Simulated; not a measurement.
# As2Dy2Pb2, PBE: a self-consistent calculation at fixed positions

Program: an electronic-structure code (development build), plane waves with its own PAW datasets. The cell is a known structure type with other elements put in, then strained and with its atoms displaced. It was generated, and needn't be a real material.

## Input

Lengths are in Å, energies in eV and positions fractional. Keys for the starting density, mixing and convergence are left out.

```yaml
crystal:
  lattice:
    - [4.776998, 0.008546, -0.008077]
    - [0.008546, 4.894251, -0.107692]
    - [-0.013399, -0.178644, 7.883118]
  atoms:
    - { symbol: As, position: [0.021623, 0.437699, 0.740515] }
    - { symbol: As, position: [0.532918, 0.099908, 0.206202] }
    - { symbol: Dy, position: [0.9909, 0.43791, 0.373836] }
    - { symbol: Dy, position: [0.450782, 0.955531, 0.657856] }
    - { symbol: Pb, position: [0.965646, 0.99877, 0.031727] }
    - { symbol: Pb, position: [0.532219, 0.490272, 0.967921] }
kpoints:
  mp_grid: { grid: [4, 4, 3], shift: [0.5, 0.0, 0.0] }
magnetization:
  spin_polarized: true
scf:
  occupations: { method: gaussian, width: 0.0288 }
hamiltonian:
  pseudopotentials: { kind: paw }
  xc: pbe
basis:
  ecutwfc: 420
```

## Result

- Free energy: -54736.6253 eV per cell, -9122.7709 eV per atom (its zero depends on the PAW datasets)
- Energy extrapolated to zero smearing: -54736.6207 eV per cell
- Valence electrons: 98
- k-points at the start of the run: 24
- Spin: collinear
- Total spin moment of the cell: about 9.3 μB

Electrons near each atom are the smooth valence density's integral over a sphere (radii in Å: As 1.40, Dy 1.40, Pb 1.40). The spheres may overlap, only waves up to 11 Å⁻¹ are summed, and the values aren't ionic charges. The spin moments are the program's own, from other spheres that don't overlap.

| Atom | Electrons | Spin moment, μB |
|---|---|---|
| As 1 | 13.97 | -0.01 |
| As 2 | 14.09 | 0.00 |
| Dy 3 | 17.74 | 4.49 |
| Dy 4 | 17.68 | 4.45 |
| Pb 5 | 12.12 | 0.01 |
| Pb 6 | 12.06 | 0.01 |

Long-wave Fourier components of the smooth valence density, as its integral over the cell times exp(-iG·r), in electrons:

| h k l | d, Å | Re | Im |
|---|---|---|---|
| 0 0 1 | 7.877 | 4.73 | 2.84 |
| 0 1 0 | 4.891 | -0.88 | -14.7 |
| 1 0 0 | 4.777 | 0.95 | 1.29 |
| 0 1 -1 | 4.241 | 15.1 | 1.89 |
| 1 0 -1 | 4.090 | -15.1 | 9.98 |
| 1 0 1 | 4.079 | 1.83 | 3.23 |
| 0 1 1 | 4.074 | -4.43 | -2.43 |
| 0 0 2 | 3.939 | -10.4 | -6.30 |
| 1 1 0 | 3.423 | -25.0 | -7.56 |
| 1 -1 0 | 3.411 | -29.6 | 4.65 |
| 1 1 -1 | 3.179 | 15.5 | 14.9 |
| 1 -1 1 | 3.164 | 23.6 | -6.63 |
| 0 1 -2 | 3.137 | -7.26 | 40.2 |
| 1 1 1 | 3.102 | 40.1 | 6.63 |

This state isn't known to be the ground state. An open f shell has many self-consistent states, and a run often ends in a higher one.
